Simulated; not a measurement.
# TiAs, PBE +U with spin-orbit coupling: a self-consistent calculation at fixed positions

Program: an electronic-structure code (development build), plane waves with its own PAW datasets. The cell is a known structure type with other elements put in, at an estimated volume. It was generated, and needn't be a real material.

## Input

Lengths are in Å, energies in eV and positions fractional. Keys for the starting density, mixing and convergence are left out.

```yaml
crystal:
  lattice:
    - [0.0, 2.5922958, 2.5922958]
    - [2.5922958, 0.0, 2.5922958]
    - [2.5922958, 2.5922958, 0.0]
  atoms:
    - { symbol: Ti, position: [0.0, 0.0, 0.0] }
    - { symbol: As, position: [0.5, 0.5, 0.5] }
kpoints:
  mp_grid: { grid: [6, 6, 6], shift: [0.0, 0.0, 0.0] }
magnetization:
  noncollinear: true
  spin_orbit: true
scf:
  occupations: { method: fermi_dirac }
hamiltonian:
  pseudopotentials: { kind: paw_fr }
  xc: pbe
  hubbard:
    projectors: all-electron-ortho-atomic
    sites: [{ species: Ti, l: d, u: 6.15, j: 0.4 }]
basis:
  ecutwfc: 420
```

## Result

- Free energy: -7352.0710 eV per cell, -3676.0355 eV per atom (its zero depends on the PAW datasets)
- Energy extrapolated to zero smearing: -7352.0536 eV per cell
- Valence electrons: 27
- k-points at the start of the run: 112 (the crystal's symmetry wasn't imposed)
- Spin: spinor wavefunctions, with every site's spin moment under 0.01 μB

Electrons near each atom are the smooth valence density's integral over a sphere (radii in Å: Ti 1.40, As 1.40). The spheres may overlap, only waves up to 11 Å⁻¹ are summed, and the values aren't ionic charges.

| Atom | Electrons |
|---|---|
| Ti 1 | 10.91 |
| As 2 | 14.46 |

Eigenvalues of the Hubbard occupation matrices (spin and orbital together):

- Ti 1 3d: 0.08 0.08 0.09 0.09 0.20 0.20 0.29 0.29 0.68 0.68

Long-wave Fourier components of the smooth valence density, as the integral over the cell of the density times exp(-iG·r), in electrons:

| h k l | d, Å | Re | Im |
|---|---|---|---|
| 0 0 1 | 2.993 | -2.89 | 0.00 |
| 0 1 0 | 2.993 | -2.90 | 0.00 |
| 1 0 0 | 2.993 | -2.90 | 0.00 |
| 1 1 1 | 2.993 | -2.90 | 0.00 |
| 0 1 1 | 2.592 | 15.5 | 0.00 |
| 1 0 1 | 2.592 | 15.5 | 0.00 |
| 1 1 0 | 2.592 | 15.5 | 0.00 |
| 1 2 1 | 1.833 | 10.8 | 0.00 |
| 2 1 1 | 1.833 | 10.8 | 0.00 |
| 0 1 -1 | 1.833 | 10.8 | 0.00 |
| 1 0 -1 | 1.833 | 10.8 | 0.00 |
| 1 1 2 | 1.833 | 10.8 | 0.00 |
| 1 -1 0 | 1.833 | 10.8 | 0.00 |
| 0 1 2 | 1.563 | -2.05 | 0.00 |

A later search on this cell and these settings reached a state 500 meV per atom lower, so the state above isn't the ground state.
